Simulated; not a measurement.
# EuBi2ClO4, revPBE: a self-consistent calculation at fixed positions

Program: an electronic-structure code (development build), plane waves with its own PAW datasets. The cell is a known structure type with other elements put in, then strained and with its atoms displaced. It was generated, and needn't be a real material.

## Input

Lengths are in Å, energies in eV and positions fractional. Keys for the starting density, mixing and convergence are left out.

```yaml
crystal:
  lattice:
    - [3.902794, 0.026145, -0.195833]
    - [0.026145, 3.97102, 0.051068]
    - [-0.451855, 0.117833, 9.253741]
  atoms:
    - { symbol: Eu, position: [0.986753, 0.99887, 0.996173] }
    - { symbol: Bi, position: [0.508434, 0.506032, 0.712927] }
    - { symbol: Bi, position: [0.503751, 0.483782, 0.285873] }
    - { symbol: Cl, position: [0.997259, 0.010504, 0.5083] }
    - { symbol: O, position: [0.501904, 0.998168, 0.846865] }
    - { symbol: O, position: [0.005634, 0.469626, 0.847486] }
    - { symbol: O, position: [0.497659, 0.014525, 0.154484] }
    - { symbol: O, position: [0.992395, 0.491733, 0.149818] }
kpoints:
  mp_grid: { grid: [5, 5, 2], shift: [0.5, 0.5, 0.0] }
magnetization:
  spin_polarized: false
scf:
  occupations: { method: methfessel_paxton, width: 0.0106 }
  lower_state_search: "off"
hamiltonian:
  pseudopotentials: { kind: paw }
  xc: revpbe
basis:
  ecutwfc: 420
```

## Result

- Free energy: -36944.1794 eV per cell, -4618.0224 eV per atom (its zero depends on the PAW datasets)
- Energy extrapolated to zero smearing: -36944.1794 eV per cell
- Valence electrons: 78
- k-points at the start of the run: 26
- Spin: not polarised

Electrons near each atom are the smooth valence density's integral over a sphere (radii in Å: Eu 1.40, Bi 1.40, Cl 1.28, O 0.95). The spheres may overlap, only waves up to 11 Å⁻¹ are summed, and the values aren't ionic charges.

| Atom | Electrons |
|---|---|
| Eu 1 | 14.79 |
| Bi 2 | 12.61 |
| Bi 3 | 12.62 |
| Cl 4 | 6.19 |
| O 5 | 5.65 |
| O 6 | 5.65 |
| O 7 | 5.63 |
| O 8 | 5.63 |

Long-wave Fourier components of the smooth valence density, as the integral over the cell of the density times exp(-iG·r), in electrons:

| h k l | d, Å | Re | Im |
|---|---|---|---|
| 0 0 1 | 9.217 | 16.4 | 0.72 |
| 0 0 2 | 4.609 | -8.79 | -0.12 |
| 0 1 0 | 3.970 | -2.99 | -2.52 |
| 1 0 0 | 3.888 | -3.10 | 1.85 |
| 1 0 -1 | 3.717 | 11.3 | 0.12 |
| 0 1 1 | 3.682 | 9.96 | 0.07 |
| 0 1 -1 | 3.611 | 12.0 | -0.91 |
| 1 0 1 | 3.462 | 10.9 | 1.28 |
| 1 0 -2 | 3.128 | 28.2 | 0.23 |
| 0 0 3 | 3.072 | -1.38 | 1.29 |
| 0 1 2 | 3.048 | 27.8 | 1.16 |
| 0 1 -2 | 2.969 | 25.9 | 0.40 |
| 1 0 2 | 2.837 | 26.0 | 0.42 |
| 1 1 0 | 2.799 | 9.45 | -0.21 |

This state isn't known to be the ground state. Spin polarisation was switched off, and a magnetic state may lie much lower.
